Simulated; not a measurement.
# Cd16S15N, PBE: a self-consistent calculation at fixed positions

Program: an electronic-structure code (development build), plane waves with its own PAW datasets. The cell is a crystal's, with a point defect. It was generated, and needn't be a real material.

## Input

Lengths are in Å, energies in eV and positions fractional. Keys for the starting density, mixing and convergence are left out.

```yaml
crystal:
  lattice:
    - [-5.87872626, 5.87872626, 5.87872626]
    - [5.87872626, -5.87872626, 5.87872626]
    - [5.87872626, 5.87872626, -5.87872626]
  atoms:
    - { symbol: Cd, position: [0.0, 0.0, 0.003515422] }
    - { symbol: Cd, position: [0.0, 0.253515422, 0.75] }
    - { symbol: Cd, position: [0.0, 0.5, 0.5] }
    - { symbol: Cd, position: [0.0, 0.75, 0.25] }
    - { symbol: Cd, position: [0.253515422, 0.0, 0.75] }
    - { symbol: Cd, position: [0.25, 0.25, 0.5] }
    - { symbol: Cd, position: [0.25, 0.5, 0.25] }
    - { symbol: Cd, position: [0.25, 0.75, 0.0] }
    - { symbol: Cd, position: [0.5, 0.0, 0.5] }
    - { symbol: Cd, position: [0.5, 0.25, 0.25] }
    - { symbol: Cd, position: [0.5, 0.5, 0.0] }
    - { symbol: Cd, position: [0.5, 0.75, 0.75] }
    - { symbol: Cd, position: [0.75, 0.0, 0.25] }
    - { symbol: Cd, position: [0.75, 0.25, 0.0] }
    - { symbol: Cd, position: [0.75, 0.5, 0.75] }
    - { symbol: Cd, position: [0.746484578, 0.746484578, 0.496484578] }
    - { symbol: S, position: [0.25, 0.25, 0.25] }
    - { symbol: S, position: [0.25, 0.5, 0.0] }
    - { symbol: S, position: [0.25, 0.75, 0.75] }
    - { symbol: S, position: [0.25, 0.0, 0.5] }
    - { symbol: S, position: [0.5, 0.25, 0.0] }
    - { symbol: S, position: [0.5, 0.5, 0.75] }
    - { symbol: S, position: [0.5, 0.75, 0.5] }
    - { symbol: S, position: [0.5, 0.0, 0.25] }
    - { symbol: S, position: [0.75, 0.25, 0.75] }
    - { symbol: S, position: [0.75, 0.5, 0.5] }
    - { symbol: S, position: [0.75, 0.75, 0.25] }
    - { symbol: S, position: [0.75, 0.0, 0.0] }
    - { symbol: S, position: [0.0, 0.25, 0.5] }
    - { symbol: S, position: [0.0, 0.5, 0.25] }
    - { symbol: S, position: [0.0, 0.75, 0.0] }
    - { symbol: "N", position: [0.0, 0.0, 0.75], spin: 1.0 }
kpoints:
  mp_grid: { grid: [2, 2, 2], shift: [0.5, 0.5, 0.5] }
magnetization:
  spin_polarized: true
scf:
  occupations: { method: fermi_dirac, width: 0.0507 }
hamiltonian:
  pseudopotentials: { kind: paw }
  xc: pbe
basis:
  ecutwfc: 420
```

## Result

- Free energy: -146002.0445 eV per cell, -4562.5639 eV per atom (its zero depends on the PAW datasets)
- Energy extrapolated to zero smearing: -146002.0350 eV per cell
- Valence electrons: 415
- k-points at the start of the run: 4 (the crystal's symmetry wasn't imposed)
- Spin: collinear

Electrons near each atom are the smooth valence density's integral over a sphere (radii in Å: Cd 1.40, S 1.32, N 1.02). The spheres may overlap, only waves up to 11 Å⁻¹ are summed, and the values aren't ionic charges. The spin moments are the program's own, from other spheres that don't overlap.

| Atom | Electrons | Spin moment, μB |
|---|---|---|
| Cd 1 | 18.69 | 0.01 |
| Cd 2 | 18.69 | 0.01 |
| Cd 3 | 18.75 | 0.00 |
| Cd 4 | 18.75 | 0.00 |
| Cd 5 | 18.69 | 0.01 |
| Cd 6 | 18.75 | 0.00 |
| Cd 7 | 18.75 | 0.00 |
| Cd 8 | 18.75 | 0.00 |
| Cd 9 | 18.75 | 0.00 |
| Cd 10 | 18.75 | 0.00 |
| Cd 11 | 18.75 | 0.00 |
| Cd 12 | 18.75 | 0.00 |
| Cd 13 | 18.75 | 0.00 |
| Cd 14 | 18.75 | 0.00 |
| Cd 15 | 18.75 | 0.00 |
| Cd 16 | 18.69 | 0.01 |
| S 17 | 5.36 | 0.00 |
| S 18 | 5.36 | 0.01 |
| S 19 | 5.36 | 0.00 |
| S 20 | 5.36 | 0.01 |
| S 21 | 5.36 | 0.01 |
| S 22 | 5.36 | 0.00 |
| S 23 | 5.36 | 0.01 |
| S 24 | 5.36 | 0.00 |
| S 25 | 5.36 | 0.00 |
| S 26 | 5.36 | 0.01 |
| S 27 | 5.36 | 0.00 |
| S 28 | 5.36 | 0.01 |
| S 29 | 5.36 | 0.01 |
| S 30 | 5.36 | 0.00 |
| S 31 | 5.36 | 0.01 |
| N 32 | 4.35 | 0.74 |

Long-wave Fourier components of the smooth valence density, as its integral over the cell times exp(-iG·r), in electrons:

| h k l | d, Å | Re | Im |
|---|---|---|---|
| 0 0 1 | 8.314 | 0.00 | -1.40 |
| 0 1 0 | 8.314 | -1.40 | 0.00 |
| 0 1 -1 | 8.314 | 0.00 | 1.40 |
| 1 0 0 | 8.314 | -1.40 | 0.00 |
| 1 0 -1 | 8.314 | 0.00 | 1.40 |
| 1 -1 0 | 8.314 | -1.40 | 0.00 |
| 1 1 -1 | 5.879 | 0.00 | 1.72 |
| 1 -1 1 | 5.879 | 0.00 | -1.85 |
| 1 -1 -1 | 5.879 | 0.00 | 1.85 |
| 0 2 -1 | 4.800 | 0.72 | 0.68 |
| 1 1 0 | 4.800 | -0.68 | -0.72 |
| 1 1 -2 | 4.800 | 0.68 | 0.72 |
| 2 0 -1 | 4.800 | 0.72 | 0.68 |
| 0 1 1 | 4.800 | 0.73 | -0.76 |

This state isn't known to be the ground state.
